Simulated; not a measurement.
# Rh3PrSi2, r2SCAN: a self-consistent calculation at fixed positions

Program: an electronic-structure code (development build), plane waves with its own PAW datasets. The cell is a known structure type with other elements put in, then strained and with its atoms displaced. It was generated, and needn't be a real material.

## Input

Lengths are in Å, energies in eV and positions fractional. Keys for the starting density, mixing and convergence are left out.

```yaml
crystal:
  lattice:
    - [2.92437, 5.083599, 0.007792]
    - [-2.958446, 5.103273, 0.012142]
    - [-0.002473, 0.006544, 3.33256]
  atoms:
    - { symbol: Rh, position: [0.510939, 0.488985, 0.528616] }
    - { symbol: Rh, position: [0.466772, 0.006596, 0.466007] }
    - { symbol: Rh, position: [0.993366, 0.497104, 0.480246] }
    - { symbol: Pr, position: [0.015929, 0.017714, 0.955208] }
    - { symbol: Si, position: [0.341566, 0.314394, 0.054155] }
    - { symbol: Si, position: [0.669685, 0.662783, 0.989454] }
kpoints:
  mp_grid: { grid: [4, 4, 5], shift: [0.5, 0.0, 0.0] }
magnetization:
  spin_polarized: false
scf:
  occupations: { method: cold, width: 0.0656 }
  lower_state_search: standard
hamiltonian:
  pseudopotentials: { kind: paw }
  xc: r2scan
basis:
  ecutwfc: 500
```

## Result

- Free energy: -27476.0351 eV per cell, -4579.3392 eV per atom (its zero depends on the PAW datasets)
- Energy extrapolated to zero smearing: -27476.0326 eV per cell
- Valence electrons: 72
- k-points at the start of the run: 40
- Spin: not polarised

Electrons near each atom are the smooth valence density's integral over a sphere (radii in Å: Rh 1.40, Pr 1.40, Si 1.40). The spheres may overlap, only waves up to 11 Å⁻¹ are summed, and the values aren't ionic charges.

| Atom | Electrons |
|---|---|
| Rh 1 | 16.57 |
| Rh 2 | 16.72 |
| Rh 3 | 16.62 |
| Pr 4 | 10.39 |
| Si 5 | 4.32 |
| Si 6 | 4.08 |

Long-wave Fourier components of the smooth valence density, as its integral over the cell times exp(-iG·r), in electrons:

| h k l | d, Å | Re | Im |
|---|---|---|---|
| 0 1 0 | 5.109 | -7.46 | -3.10 |
| 1 1 0 | 5.093 | -7.74 | -5.35 |
| 1 0 0 | 5.080 | -7.41 | -2.25 |
| 0 0 1 | 3.333 | -25.5 | -0.49 |
| 1 2 0 | 2.949 | -3.54 | -2.75 |
| 1 -1 0 | 2.941 | -3.10 | -4.54 |
| 2 1 0 | 2.932 | -4.25 | 1.83 |
| 0 1 1 | 2.795 | 13.9 | -0.50 |
| 1 1 1 | 2.794 | 13.8 | 7.91 |
| 1 0 1 | 2.787 | 12.7 | 1.11 |
| 0 1 -1 | 2.787 | 14.2 | 2.00 |
| 1 0 -1 | 2.785 | 14.1 | -0.04 |
| 1 1 -1 | 2.784 | 13.4 | -5.59 |
| 0 2 0 | 2.554 | 31.0 | -0.28 |

This state isn't known to be the ground state.
